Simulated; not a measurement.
# Y2O4Cu2, a composed functional +U: a self-consistent calculation at fixed positions

Program: an electronic-structure code (development build), plane waves with its own PAW datasets. The cell is a slab in vacuum. It was generated, and needn't be a real material.

## Input

Lengths are in Å, energies in eV and positions fractional. Keys for the starting density, mixing and convergence are left out.

```yaml
crystal:
  lattice:
    - [6.095633, 0.0, 0.0]
    - [-0.018026, 11.360355, 0.0]
    - [0.0, 0.0, 17.04940834]
  atoms:
    - { symbol: "Y", position: [0.239899, 0.001255, 0.50117896] }
    - { symbol: "Y", position: [0.248301, 0.50517, 0.4986642] }
    - { symbol: O, position: [0.590201, 0.093262, 0.49894936] }
    - { symbol: O, position: [0.921172, 0.587323, 0.50144898] }
    - { symbol: O, position: [0.571325, 0.410841, 0.49855103] }
    - { symbol: O, position: [0.91566, 0.90928, 0.50057834] }
    - { symbol: Cu, position: [0.580553, 0.249922, 0.4998298], spin: 1.0 }
    - { symbol: Cu, position: [0.920347, 0.754373, 0.49859024], spin: -1.0 }
kpoints:
  mp_grid: { grid: [3, 2, 1], shift: [0.5, 0.5, 0.0] }
magnetization:
  spin_polarized: true
scf:
  occupations: { method: gaussian, width: 0.1234 }
hamiltonian:
  pseudopotentials: { kind: paw }
  xc: { exchange: { pbe: 0.2, slater: 0.8 }, correlation: pbesol }
  hubbard:
    sites: [{ species: Cu, l: d, u_eff: 2.41 }]
    projectors: all-electron-ortho-atomic
efield:
  axis: 3
  dipole_correction: true
basis:
  ecutwfc: 420
```

## Result

- Free energy: -22776.6557 eV per cell, -2847.0820 eV per atom (its zero depends on the PAW datasets)
- Energy extrapolated to zero smearing: -22776.6526 eV per cell
- Valence electrons: 84
- k-points at the start of the run: 3
- Spin: collinear, with every site's spin moment under 0.01 μB

Electrons near each atom are the smooth valence density's integral over a sphere (radii in Å: Y 1.40, O 0.95, Cu 1.40). The spheres may overlap, only waves up to 11 Å⁻¹ are summed, and the values aren't ionic charges.

| Atom | Electrons |
|---|---|
| Y 1 | 8.67 |
| Y 2 | 8.75 |
| O 3 | 5.50 |
| O 4 | 5.50 |
| O 5 | 5.51 |
| O 6 | 5.55 |
| Cu 7 | 19.09 |
| Cu 8 | 19.01 |

Long-wave Fourier components of the smooth valence density, as its integral over the cell times exp(-iG·r), in electrons:

| h k l | d, Å | Re | Im |
|---|---|---|---|
| 0 0 1 | 17.049 | -82.8 | -0.22 |
| 0 1 0 | 11.360 | 0.34 | 0.05 |
| 0 1 1 | 9.454 | -0.28 | 0.07 |
| 0 1 -1 | 9.454 | -0.39 | -0.17 |
| 0 0 2 | 8.525 | 79.5 | 0.42 |
| 0 1 2 | 6.819 | 0.22 | -0.17 |
| 0 1 -2 | 6.819 | 0.43 | 0.28 |
| 1 0 0 | 6.096 | 0.62 | 12.2 |
| 1 0 1 | 5.740 | -0.54 | -12.1 |
| 1 0 -1 | 5.740 | -0.70 | -12.2 |
| 0 0 3 | 5.683 | -74.5 | -0.60 |
| 0 2 0 | 5.680 | -8.76 | 0.27 |
| 0 2 1 | 5.389 | 8.90 | -0.11 |
| 0 2 -1 | 5.389 | 8.81 | -0.43 |

This state isn't known to be the ground state.
